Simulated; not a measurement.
# Si6Pt4Li6, PBE: a self-consistent calculation at fixed positions

Program: an electronic-structure code (development build), plane waves with its own PAW datasets. The cell is a known structure type with other elements put in, at an estimated volume. It was generated, and needn't be a real material.

## Input

Lengths are in Å, energies in eV and positions fractional. Keys for the starting density, mixing and convergence are left out.

```yaml
crystal:
  lattice:
    - [5.984678, 0.0, 0.0]
    - [0.0, 5.984678, 0.0]
    - [0.0, 0.0, 6.092412]
  atoms:
    - { symbol: Si, position: [0.25, 0.25, 0.25] }
    - { symbol: Si, position: [0.25, 0.25, 0.75] }
    - { symbol: Si, position: [0.75, 0.75, 0.75] }
    - { symbol: Si, position: [0.75, 0.75, 0.25] }
    - { symbol: Pt, position: [0.0, 0.0, 0.0] }
    - { symbol: Pt, position: [0.5, 0.0, 0.5] }
    - { symbol: Pt, position: [0.5, 0.5, 0.0] }
    - { symbol: Pt, position: [0.0, 0.5, 0.5] }
    - { symbol: Li, position: [0.0, 0.0, 0.5] }
    - { symbol: Li, position: [0.5, 0.0, 0.0] }
    - { symbol: Li, position: [0.5, 0.5, 0.5] }
    - { symbol: Li, position: [0.0, 0.5, 0.0] }
    - { symbol: Si, position: [0.25, 0.75, 0.25] }
    - { symbol: Si, position: [0.75, 0.25, 0.75] }
    - { symbol: Li, position: [0.75, 0.25, 0.25] }
    - { symbol: Li, position: [0.25, 0.75, 0.75] }
kpoints:
  mp_grid: { grid: [3, 3, 3], shift: [0.5, 0.5, 0.0] }
magnetization:
  spin_polarized: false
scf:
  occupations: { method: methfessel_paxton, width: 0.0119 }
  lower_state_search: "off"
hamiltonian:
  pseudopotentials: { kind: paw }
  xc: pbe
basis:
  ecutwfc: 420
```

## Result

- Free energy: -55144.5361 eV per cell, -3446.5335 eV per atom (its zero depends on the PAW datasets)
- Energy extrapolated to zero smearing: -55144.5360 eV per cell
- Valence electrons: 114
- k-points at the start of the run: 6
- Spin: not polarised

Electrons near each atom are the smooth valence density's integral over a sphere (radii in Å: Si 1.40, Pt 1.40, Li 1.40). The spheres may overlap, only waves up to 11 Å⁻¹ are summed, and the values aren't ionic charges.

| Atom | Electrons |
|---|---|
| Si 1 | 3.39 |
| Si 2 | 3.39 |
| Si 3 | 3.39 |
| Si 4 | 3.39 |
| Pt 5 | 17.12 |
| Pt 6 | 17.12 |
| Pt 7 | 17.12 |
| Pt 8 | 17.12 |
| Li 9 | 3.07 |
| Li 10 | 3.07 |
| Li 11 | 3.07 |
| Li 12 | 3.07 |
| Si 13 | 3.40 |
| Si 14 | 3.40 |
| Li 15 | 3.09 |
| Li 16 | 3.09 |

Long-wave Fourier components of the smooth valence density, as its integral over the cell times exp(-iG·r), in electrons:

| h k l | d, Å | Re | Im |
|---|---|---|---|
| 0 1 1 | 4.269 | -0.35 | 0.00 |
| 0 1 -1 | 4.269 | 0.35 | 0.00 |
| 1 0 1 | 4.269 | 0.35 | 0.00 |
| 1 0 -1 | 4.269 | -0.35 | 0.00 |
| 1 1 0 | 4.232 | 0.41 | 0.00 |
| 1 -1 0 | 4.232 | -0.41 | 0.00 |
| 1 1 1 | 3.476 | 40.9 | 0.00 |
| 1 1 -1 | 3.476 | 40.9 | 0.00 |
| 1 -1 1 | 3.476 | 40.9 | 0.00 |
| 1 -1 -1 | 3.476 | 40.9 | 0.00 |
| 0 0 2 | 3.046 | 41.1 | 0.00 |
| 0 2 0 | 2.992 | 40.7 | 0.00 |
| 2 0 0 | 2.992 | 40.7 | 0.00 |
| 1 1 2 | 2.472 | -2.29 | 0.00 |

This state isn't known to be the ground state.
